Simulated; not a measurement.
# SmPd2Se2, a composed functional: a self-consistent calculation at fixed positions

Program: an electronic-structure code (development build), plane waves with its own PAW datasets. The cell is a slab in vacuum. It was generated, and needn't be a real material.

## Input

Lengths are in Å, energies in eV and positions fractional. Keys for the starting density, mixing and convergence are left out.

```yaml
crystal:
  lattice:
    - [4.526867, 0.0, 0.0]
    - [2.247679, -8.771046, 0.0]
    - [0.0, 0.0, 18.53520639]
  atoms:
    - { symbol: Sm, position: [0.911683, 0.193243, 0.49879651], spin: 5.0 }
    - { symbol: Pd, position: [0.691728, 0.596999, 0.45858675], spin: 1.0 }
    - { symbol: Pd, position: [0.115347, 0.790759, 0.54141325], spin: 1.0 }
    - { symbol: Se, position: [0.254322, 0.496725, 0.52152307] }
    - { symbol: Se, position: [0.552076, 0.901011, 0.47671443] }
kpoints:
  mp_grid: { grid: [4, 2, 1], shift: [0.0, 0.0, 0.0] }
magnetization:
  spin_polarized: true
scf:
  occupations: { method: fermi_dirac, width: 0.0114 }
hamiltonian:
  pseudopotentials: { kind: paw }
  xc:
    exchange: { pbe: { weight: 1.0, kappa: 0.973, mu: 0.1282 } }
    correlation: lyp
efield:
  axis: 3
  dipole_correction: true
  amplitude: -0.03
basis:
  ecutwfc: 420
```

## Result

- Free energy: -32774.4897 eV per cell, -6554.8979 eV per atom (its zero depends on the PAW datasets)
- Energy extrapolated to zero smearing: -32774.4867 eV per cell
- Valence electrons: 84
- k-points at the start of the run: 6
- Spin: collinear
- Total spin moment of the cell: about 5.8 μB

Electrons near each atom are the smooth valence density's integral over a sphere (radii in Å: Sm 1.40, Pd 1.40, Se 1.40). The spheres may overlap, only waves up to 11 Å⁻¹ are summed, and the values aren't ionic charges. The spin moments are the program's own, from other spheres that don't overlap.

| Atom | Electrons | Spin moment, μB |
|---|---|---|
| Sm 1 | 13.61 | 5.86 |
| Pd 2 | 17.01 | -0.05 |
| Pd 3 | 17.01 | -0.06 |
| Se 4 | 14.86 | -0.04 |
| Se 5 | 14.84 | -0.05 |

Long-wave Fourier components of the smooth valence density, as its integral over the cell times exp(-iG·r), in electrons:

| h k l | d, Å | Re | Im |
|---|---|---|---|
| 0 0 1 | 18.535 | -81.3 | -0.28 |
| 0 0 2 | 9.268 | 73.7 | 0.54 |
| 0 1 0 | 8.771 | -7.53 | 21.5 |
| 0 1 1 | 7.928 | 6.63 | -19.5 |
| 0 1 -1 | 7.928 | 7.61 | -21.1 |
| 0 1 2 | 6.370 | -5.12 | 15.6 |
| 0 1 -2 | 6.370 | -6.83 | 18.2 |
| 0 0 3 | 6.178 | -62.6 | -0.73 |
| 0 1 3 | 5.051 | 3.30 | -10.7 |
| 0 1 -3 | 5.051 | 5.30 | -13.3 |
| 0 0 4 | 4.634 | 49.6 | 0.86 |
| 0 2 0 | 4.386 | 1.42 | -0.71 |
| 1 0 0 | 4.385 | 2.40 | 0.92 |
| 1 1 0 | 4.381 | 4.95 | -3.58 |

This state isn't known to be the ground state. An open f shell has many self-consistent states, and a run often ends in a higher one.
